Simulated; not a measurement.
# Si4O12Na8B, r2SCAN: a self-consistent calculation at fixed positions

Program: an electronic-structure code (development build), plane waves with its own PAW datasets. The cell is a crystal's, with a point defect. It was generated, and needn't be a real material.

## Input

Lengths are in Å, energies in eV and positions fractional. Keys for the starting density, mixing and convergence are left out.

```yaml
crystal:
  lattice:
    - [0.00707, 5.875116, -0.000619]
    - [5.117149, -2.931434, 0.00621]
    - [-0.010885, 0.000989, -9.410784]
  atoms:
    - { symbol: Si, position: [0.165788, 0.0, 0.217813] }
    - { symbol: Si, position: [0.166745, 0.00061, 0.714737] }
    - { symbol: Si, position: [0.829551, 0.998805, 0.472454] }
    - { symbol: Si, position: [0.835115, 0.009277, 0.966912] }
    - { symbol: O, position: [0.416069, 0.263137, 0.248778] }
    - { symbol: O, position: [0.420321, 0.267201, 0.751173] }
    - { symbol: O, position: [0.584295, 0.742614, 0.002763] }
    - { symbol: O, position: [0.592109, 0.747287, 0.498782] }
    - { symbol: O, position: [0.156215, 0.740195, 0.251585] }
    - { symbol: O, position: [0.15815, 0.735651, 0.748626] }
    - { symbol: O, position: [0.84767, 0.25998, 0.001526] }
    - { symbol: O, position: [0.838654, 0.25574, 0.496912] }
    - { symbol: Na, position: [0.504898, 0.3375, 0.000627] }
    - { symbol: Na, position: [0.508657, 0.330739, 0.497479] }
    - { symbol: Na, position: [0.490528, 0.6641, 0.25093] }
    - { symbol: Na, position: [0.495013, 0.665599, 0.747727] }
    - { symbol: Na, position: [0.174317, 0.668572, 0.000248] }
    - { symbol: Na, position: [0.175713, 0.667271, 0.498136] }
    - { symbol: Na, position: [0.826617, 0.329817, 0.247647] }
    - { symbol: Na, position: [0.826621, 0.335203, 0.750351] }
    - { symbol: O, position: [0.080556, 0.999448, 0.047836] }
    - { symbol: O, position: [0.080566, 0.999408, 0.552084] }
    - { symbol: O, position: [0.924267, 0.002221, 0.302534] }
    - { symbol: O, position: [0.922802, 0.999051, 0.798591] }
    - { symbol: B, position: [0.093006, 0.175103, 0.362511] }
kpoints:
  mp_grid: { grid: [4, 4, 2], shift: [0.0, 0.0, 0.0] }
magnetization:
  spin_polarized: false
scf:
  occupations: { method: fermi_dirac }
  lower_state_search: "off"
hamiltonian:
  pseudopotentials: { kind: paw }
  xc: r2scan
basis:
  ecutwfc: 500
```

## Result

- Free energy: -21458.5524 eV per cell, -858.3421 eV per atom (its zero depends on the PAW datasets)
- Energy extrapolated to zero smearing: -21458.4851 eV per cell
- Valence electrons: 163
- k-points at the start of the run: 20
- Spin: not polarised

Electrons near each atom are the smooth valence density's integral over a sphere (radii in Å: Si 1.40, O 0.95, Na 1.40, B 1.15). The spheres may overlap, only waves up to 11 Å⁻¹ are summed, and the values aren't ionic charges.

| Atom | Electrons |
|---|---|
| Si 1 | 8.27 |
| Si 2 | 7.91 |
| Si 3 | 8.97 |
| Si 4 | 8.08 |
| O 5 | 5.91 |
| O 6 | 5.90 |
| O 7 | 5.90 |
| O 8 | 5.99 |
| O 9 | 5.92 |
| O 10 | 5.90 |
| O 11 | 5.98 |
| O 12 | 5.96 |
| Na 13 | 8.54 |
| Na 14 | 8.59 |
| Na 15 | 8.56 |
| Na 16 | 8.56 |
| Na 17 | 8.54 |
| Na 18 | 8.52 |
| Na 19 | 8.59 |
| Na 20 | 8.54 |
| O 21 | 6.01 |
| O 22 | 6.06 |
| O 23 | 6.41 |
| O 24 | 6.03 |
| B 25 | 5.35 |

Long-wave Fourier components of the smooth valence density, as its integral over the cell times exp(-iG·r), in electrons:

| h k l | d, Å | Re | Im |
|---|---|---|---|
| 0 0 1 | 9.411 | -2.03 | -2.31 |
| 0 1 0 | 5.121 | -2.02 | -2.29 |
| 1 0 0 | 5.101 | 2.01 | -1.50 |
| 1 -1 0 | 5.091 | 2.35 | 1.57 |
| 0 0 2 | 4.705 | 0.07 | 2.13 |
| 0 1 -1 | 4.502 | 0.63 | 1.67 |
| 0 1 1 | 4.494 | -2.94 | 0.50 |
| 1 0 -1 | 4.487 | 0.36 | 1.51 |
| 1 0 1 | 4.483 | -2.28 | -0.61 |
| 1 -1 1 | 4.480 | 0.08 | -1.63 |
| 1 -1 -1 | 4.475 | -2.03 | 0.22 |
| 0 1 -2 | 3.469 | -0.76 | -0.25 |
| 0 1 2 | 3.461 | 2.99 | 0.82 |
| 1 0 -2 | 3.460 | 5.82 | -1.58 |

This state isn't known to be the ground state.
